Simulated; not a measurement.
# Se8Sr4Ge2, r2SCAN: a self-consistent calculation at fixed positions

Program: an electronic-structure code (development build), plane waves with its own PAW datasets. The cell is a slab in vacuum. It was generated, and needn't be a real material.

## Input

Lengths are in Å, energies in eV and positions fractional. Keys for the starting density, mixing and convergence are left out.

```yaml
crystal:
  lattice:
    - [6.351166, 0.0, 0.0]
    - [0.030527, -10.104764, 0.0]
    - [0.0, 0.0, 21.64149317]
  atoms:
    - { symbol: Se, position: [0.042182, 0.425562, 0.39414298] }
    - { symbol: Se, position: [0.358404, 0.55609, 0.56724711] }
    - { symbol: Se, position: [0.110323, 0.070343, 0.39276403] }
    - { symbol: Se, position: [0.362189, 0.934831, 0.54322134] }
    - { symbol: Sr, position: [0.227456, 0.75054, 0.43912371] }
    - { symbol: Sr, position: [0.437301, 0.260142, 0.60723597] }
    - { symbol: Se, position: [0.741661, 0.726549, 0.42095457] }
    - { symbol: Se, position: [0.616751, 0.231924, 0.47085251] }
    - { symbol: Ge, position: [0.497572, 0.733701, 0.6055902] }
    - { symbol: Ge, position: [0.255621, 0.231693, 0.43690401] }
    - { symbol: Se, position: [0.841875, 0.767495, 0.58437101] }
    - { symbol: Se, position: [0.052193, 0.240098, 0.54264028] }
    - { symbol: Sr, position: [0.845763, 0.002723, 0.50323378] }
    - { symbol: Sr, position: [0.818409, 0.509117, 0.49200353] }
kpoints:
  mp_grid: { grid: [3, 2, 1], shift: [0.0, 0.5, 0.0] }
magnetization:
  spin_polarized: false
scf:
  occupations: { method: fermi_dirac }
  lower_state_search: "off"
hamiltonian:
  pseudopotentials: { kind: paw }
  xc: r2scan
efield:
  axis: 3
  dipole_correction: true
basis:
  ecutwfc: 500
```

## Result

- Free energy: -66664.4723 eV per cell, -4761.7480 eV per atom (its zero depends on the PAW datasets)
- Energy extrapolated to zero smearing: -66664.4146 eV per cell
- Valence electrons: 196
- k-points at the start of the run: 3
- Spin: not polarised

Electrons near each atom are the smooth valence density's integral over a sphere (radii in Å: Se 1.40, Sr 1.40, Ge 1.40). The spheres may overlap, only waves up to 11 Å⁻¹ are summed, and the values aren't ionic charges.

| Atom | Electrons |
|---|---|
| Se 1 | 14.99 |
| Se 2 | 15.19 |
| Se 3 | 15.25 |
| Se 4 | 14.99 |
| Sr 5 | 7.94 |
| Sr 6 | 7.99 |
| Se 7 | 15.04 |
| Se 8 | 15.09 |
| Ge 9 | 13.14 |
| Ge 10 | 13.14 |
| Se 11 | 15.09 |
| Se 12 | 15.16 |
| Sr 13 | 8.08 |
| Sr 14 | 8.15 |

Long-wave Fourier components of the smooth valence density, as its integral over the cell times exp(-iG·r), in electrons:

| h k l | d, Å | Re | Im |
|---|---|---|---|
| 0 0 1 | 21.642 | -173 | -2.02 |
| 0 0 2 | 10.821 | 114 | 2.16 |
| 0 1 0 | 10.105 | 1.62 | -1.56 |
| 0 1 1 | 9.156 | -18.6 | 1.55 |
| 0 1 -1 | 9.156 | 13.5 | 4.67 |
| 0 1 2 | 7.385 | 30.7 | -5.35 |
| 0 1 -2 | 7.385 | -20.9 | -9.53 |
| 0 0 3 | 7.214 | -42.1 | 0.34 |
| 1 0 0 | 6.351 | 5.83 | -13.3 |
| 1 0 1 | 6.094 | -6.26 | -13.9 |
| 1 0 -1 | 6.094 | -2.15 | 34.4 |
| 0 1 3 | 5.871 | -33.8 | 12.5 |
| 0 1 -3 | 5.871 | 18.1 | 14.6 |
| 1 0 2 | 5.477 | 1.59 | 33.6 |

This state isn't known to be the ground state.
